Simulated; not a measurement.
# F6KYRb2, r2SCAN: a self-consistent calculation at fixed positions

Program: an electronic-structure code (development build), plane waves with its own PAW datasets. The cell is a known structure type with other elements put in, then strained and with its atoms displaced. It was generated, and needn't be a real material.

## Input

Lengths are in Å, energies in eV and positions fractional. Keys for the starting density, mixing and convergence are left out.

```yaml
crystal:
  lattice:
    - [-0.062653, 4.7187, 4.821061]
    - [4.599657, -0.041697, 4.800105]
    - [4.545678, 4.643766, 0.012281]
  atoms:
    - { symbol: F, position: [0.769643, 0.248353, 0.232853] }
    - { symbol: F, position: [0.225881, 0.776852, 0.23618] }
    - { symbol: F, position: [0.217106, 0.78967, 0.787393] }
    - { symbol: F, position: [0.784544, 0.233129, 0.7725] }
    - { symbol: F, position: [0.221723, 0.25302, 0.762268] }
    - { symbol: F, position: [0.764903, 0.788377, 0.236966] }
    - { symbol: K, position: [0.501124, 0.498412, 0.496484] }
    - { symbol: "Y", position: [0.009023, 0.99292, 0.99299] }
    - { symbol: Rb, position: [0.268502, 0.238955, 0.261121] }
    - { symbol: Rb, position: [0.744315, 0.762439, 0.75281] }
kpoints:
  mp_grid: { grid: [4, 4, 4], shift: [0.5, 0.5, 0.5] }
magnetization:
  spin_polarized: false
scf:
  occupations: { method: fermi_dirac }
  lower_state_search: "off"
hamiltonian:
  pseudopotentials: { kind: paw }
  xc: r2scan
basis:
  ecutwfc: 500
```

## Result

- Free energy: -16834.0694 eV per cell, -1683.4069 eV per atom (its zero depends on the PAW datasets)
- Energy extrapolated to zero smearing: -16834.0694 eV per cell
- Valence electrons: 80
- k-points at the start of the run: 32
- Spin: not polarised

Electrons near each atom are the smooth valence density's integral over a sphere (radii in Å: F 0.96, K 1.40, Y 1.40, Rb 1.40). The spheres may overlap, only waves up to 11 Å⁻¹ are summed, and the values aren't ionic charges.

| Atom | Electrons |
|---|---|
| F 1 | 6.73 |
| F 2 | 6.74 |
| F 3 | 6.82 |
| F 4 | 6.75 |
| F 5 | 6.72 |
| F 6 | 6.73 |
| K 7 | 7.91 |
| Y 8 | 9.38 |
| Rb 9 | 7.43 |
| Rb 10 | 7.43 |

Long-wave Fourier components of the smooth valence density, as its integral over the cell times exp(-iG·r), in electrons:

| h k l | d, Å | Re | Im |
|---|---|---|---|
| 1 0 0 | 5.490 | 6.40 | -0.22 |
| 0 1 0 | 5.459 | 6.94 | -0.27 |
| 1 1 1 | 5.391 | 7.45 | -0.71 |
| 0 0 1 | 5.373 | 5.41 | -0.05 |
| 1 1 0 | 4.804 | 15.4 | -0.27 |
| 1 0 1 | 4.701 | 15.7 | 2.10 |
| 0 1 1 | 4.603 | 15.7 | 1.27 |
| 2 1 1 | 3.372 | 10.4 | -0.58 |
| 0 1 -1 | 3.348 | 9.76 | 1.23 |
| 1 -1 0 | 3.331 | 10.0 | -0.77 |
| 1 0 -1 | 3.326 | 10.0 | -2.38 |
| 1 2 1 | 3.321 | 10.4 | 3.66 |
| 1 1 2 | 3.248 | 9.85 | 2.08 |
| 2 1 0 | 2.894 | 1.38 | -0.51 |

This state isn't known to be the ground state.
